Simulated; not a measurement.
# ScSi, r2SCAN: a self-consistent calculation at fixed positions

Program: an electronic-structure code (development build), plane waves with its own PAW datasets. The cell is a crystal's, with a point defect. It was generated, and needn't be a real material.

## Input

Lengths are in Å, energies in eV and positions fractional. Keys for the starting density, mixing and convergence are left out.

```yaml
crystal:
  lattice:
    - [3.306993, 0.000253, 0.000745]
    - [0.000253, 3.280382, -0.006429]
    - [0.000745, -0.006429, 3.254442]
  atoms:
    - { symbol: Sc, position: [0.504515, 0.518905, 0.515293] }
    - { symbol: Si, position: [0.994627, 0.931073, 0.973505] }
kpoints:
  mp_grid: { grid: [5, 6, 6], shift: [0.0, 0.5, 0.0] }
magnetization:
  spin_polarized: false
scf:
  occupations: { method: gaussian, width: 0.2212 }
  lower_state_search: "off"
hamiltonian:
  pseudopotentials: { kind: paw }
  xc: r2scan
basis:
  ecutwfc: 500
```

## Result

- Free energy: -2780.2284 eV per cell, -1390.1142 eV per atom (its zero depends on the PAW datasets)
- Energy extrapolated to zero smearing: -2780.2008 eV per cell
- Valence electrons: 15
- k-points at the start of the run: 90
- Spin: not polarised

Electrons near each atom are the smooth valence density's integral over a sphere (radii in Å: Sc 1.40, Si 1.40). The spheres may overlap, only waves up to 11 Å⁻¹ are summed, and the values aren't ionic charges.

| Atom | Electrons |
|---|---|
| Sc 1 | 9.71 |
| Si 2 | 3.37 |

Long-wave Fourier components of the smooth valence density, as its integral over the cell times exp(-iG·r), in electrons:

| h k l | d, Å | Re | Im |
|---|---|---|---|
| 1 0 0 | 3.307 | -5.41 | 0.25 |
| 0 1 0 | 3.280 | -5.51 | 1.47 |
| 0 0 1 | 3.254 | -5.36 | 0.92 |
| 1 1 0 | 2.329 | 5.13 | -0.56 |
| 1 -1 0 | 2.329 | 5.18 | 0.31 |
| 1 0 1 | 2.320 | 5.13 | -0.53 |
| 1 0 -1 | 2.319 | 5.16 | 0.28 |
| 0 1 -1 | 2.315 | 5.18 | -0.02 |
| 0 1 1 | 2.306 | 4.96 | -0.85 |
| 1 -1 1 | 1.897 | -3.92 | 0.05 |
| 1 1 -1 | 1.896 | -3.91 | 0.15 |
| 1 1 1 | 1.892 | -3.82 | 0.82 |
| 1 -1 -1 | 1.891 | -3.86 | -0.62 |
| 2 0 0 | 1.653 | 2.81 | -0.18 |

This state isn't known to be the ground state.
